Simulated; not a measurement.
# Sc2Sb2Mn2, r2SCAN: a self-consistent calculation at fixed positions

Program: an electronic-structure code (development build), plane waves with its own PAW datasets. The cell is a known structure type with other elements put in, at an estimated volume. It was generated, and needn't be a real material.

## Input

Lengths are in Å, energies in eV and positions fractional. Keys for the starting density, mixing and convergence are left out.

```yaml
crystal:
  lattice:
    - [4.232706, 0.0, 0.0]
    - [0.0, 4.232706, 0.0]
    - [0.0, 0.0, 7.425751]
  atoms:
    - { symbol: Sc, position: [0.0, 0.5, 0.656] }
    - { symbol: Sc, position: [0.5, 0.0, 0.344] }
    - { symbol: Sb, position: [0.0, 0.5, 0.196] }
    - { symbol: Sb, position: [0.5, 0.0, 0.804] }
    - { symbol: Mn, position: [0.0, 0.0, 0.0] }
    - { symbol: Mn, position: [0.5, 0.5, 0.0] }
kpoints:
  mp_grid: { grid: [4, 4, 3], shift: [0.0, 0.0, 0.5] }
magnetization:
  spin_polarized: false
scf:
  occupations: { method: fermi_dirac }
  lower_state_search: "off"
hamiltonian:
  pseudopotentials: { kind: paw }
  xc: r2scan
basis:
  ecutwfc: 500
```

## Result

- Free energy: -25087.2855 eV per cell, -4181.2142 eV per atom (its zero depends on the PAW datasets)
- Energy extrapolated to zero smearing: -25087.1303 eV per cell
- Valence electrons: 82
- k-points at the start of the run: 12
- Spin: not polarised

Electrons near each atom are the smooth valence density's integral over a sphere (radii in Å: Sc 1.40, Sb 1.40, Mn 1.40). The spheres may overlap, only waves up to 11 Å⁻¹ are summed, and the values aren't ionic charges.

| Atom | Electrons |
|---|---|
| Sc 1 | 9.24 |
| Sc 2 | 9.24 |
| Sb 3 | 13.35 |
| Sb 4 | 13.35 |
| Mn 5 | 14.61 |
| Mn 6 | 14.61 |

Long-wave Fourier components of the smooth valence density, as its integral over the cell times exp(-iG·r), in electrons:

| h k l | d, Å | Re | Im |
|---|---|---|---|
| 0 0 1 | 7.426 | 26.2 | 0.00 |
| 0 0 2 | 3.713 | 1.70 | 0.00 |
| 0 1 1 | 3.677 | 0.00 | 7.38 |
| 0 1 -1 | 3.677 | 0.00 | -7.38 |
| 1 0 1 | 3.677 | 0.00 | -7.38 |
| 1 0 -1 | 3.677 | 0.00 | 7.38 |
| 1 1 0 | 2.993 | -9.32 | 0.00 |
| 1 -1 0 | 2.993 | -9.32 | 0.00 |
| 0 1 2 | 2.791 | 0.00 | 21.2 |
| 0 1 -2 | 2.791 | 0.00 | -21.2 |
| 1 0 2 | 2.791 | 0.00 | -21.2 |
| 1 0 -2 | 2.791 | 0.00 | 21.2 |
| 1 1 1 | 2.776 | 20.7 | 0.00 |
| 1 1 -1 | 2.776 | 20.7 | 0.00 |

This state isn't known to be the ground state.
